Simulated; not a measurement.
# NbGe6Cr6, a composed functional: a self-consistent calculation at fixed positions

Program: an electronic-structure code (development build), plane waves with its own PAW datasets. The cell is a known structure type with other elements put in, then strained and with its atoms displaced. It was generated, and needn't be a real material.

## Input

Lengths are in Å, energies in eV and positions fractional. Keys for the starting density, mixing and convergence are left out.

```yaml
crystal:
  lattice:
    - [2.541688, 4.347425, -0.007822]
    - [-2.495159, 4.320561, 0.094846]
    - [-0.164738, 0.08062, 8.325603]
  atoms:
    - { symbol: Nb, position: [0.980698, 0.034572, 0.009924] }
    - { symbol: Ge, position: [0.35355, 0.329683, 0.481747] }
    - { symbol: Ge, position: [0.627855, 0.668158, 0.505707] }
    - { symbol: Ge, position: [0.377305, 0.309367, 0.009902] }
    - { symbol: Ge, position: [0.635643, 0.681787, 0.010523] }
    - { symbol: Ge, position: [0.013533, 0.990484, 0.340719] }
    - { symbol: Ge, position: [0.998839, 0.973012, 0.686562] }
    - { symbol: Cr, position: [0.542295, 0.483923, 0.232001] }
    - { symbol: Cr, position: [0.523727, 0.97803, 0.304422] }
    - { symbol: Cr, position: [0.012181, 0.542898, 0.253642] }
    - { symbol: Cr, position: [0.976437, 0.491555, 0.745163] }
    - { symbol: Cr, position: [0.522108, 0.007584, 0.730089] }
    - { symbol: Cr, position: [0.507944, 0.495627, 0.742689] }
kpoints:
  mp_grid: { grid: [4, 4, 2], shift: [0.0, 0.0, 0.5] }
magnetization:
  spin_polarized: false
scf:
  occupations: { method: fermi_dirac }
  lower_state_search: "off"
hamiltonian:
  pseudopotentials: { kind: paw }
  xc: { exchange: r2scan, correlation: pbesol }
basis:
  ecutwfc: 500
```

## Result

- Free energy: -50733.9637 eV per cell, -3902.6126 eV per atom (its zero depends on the PAW datasets)
- Energy extrapolated to zero smearing: -50733.7815 eV per cell
- Valence electrons: 181
- k-points at the start of the run: 16
- Spin: not polarised

Electrons near each atom are the smooth valence density's integral over a sphere (radii in Å: Nb 1.40, Ge 1.40, Cr 1.40). The spheres may overlap, only waves up to 11 Å⁻¹ are summed, and the values aren't ionic charges.

| Atom | Electrons |
|---|---|
| Nb 1 | 11.20 |
| Ge 2 | 13.56 |
| Ge 3 | 13.68 |
| Ge 4 | 13.32 |
| Ge 5 | 13.41 |
| Ge 6 | 13.29 |
| Ge 7 | 13.35 |
| Cr 8 | 14.05 |
| Cr 9 | 14.25 |
| Cr 10 | 13.82 |
| Cr 11 | 13.77 |
| Cr 12 | 13.85 |
| Cr 13 | 13.97 |

Long-wave Fourier components of the smooth valence density, as its integral over the cell times exp(-iG·r), in electrons:

| h k l | d, Å | Re | Im |
|---|---|---|---|
| 0 0 1 | 8.319 | -6.36 | -1.71 |
| 1 0 0 | 4.374 | -21.0 | 7.77 |
| 1 1 0 | 4.333 | -6.97 | 2.16 |
| 0 1 0 | 4.332 | -10.7 | 2.30 |
| 0 0 2 | 4.160 | -23.1 | 0.52 |
| 0 1 1 | 3.914 | -2.92 | -2.48 |
| 1 0 -1 | 3.912 | 3.35 | 1.66 |
| 1 1 1 | 3.875 | 5.42 | -0.66 |
| 1 0 1 | 3.833 | -0.98 | 3.25 |
| 1 1 -1 | 3.812 | 1.60 | -1.83 |
| 0 1 -1 | 3.773 | -6.81 | -5.06 |
| 0 1 2 | 3.070 | 1.54 | 3.87 |
| 1 0 -2 | 3.053 | -17.6 | -5.95 |
| 1 1 2 | 3.031 | -4.12 | -8.92 |

This state isn't known to be the ground state.
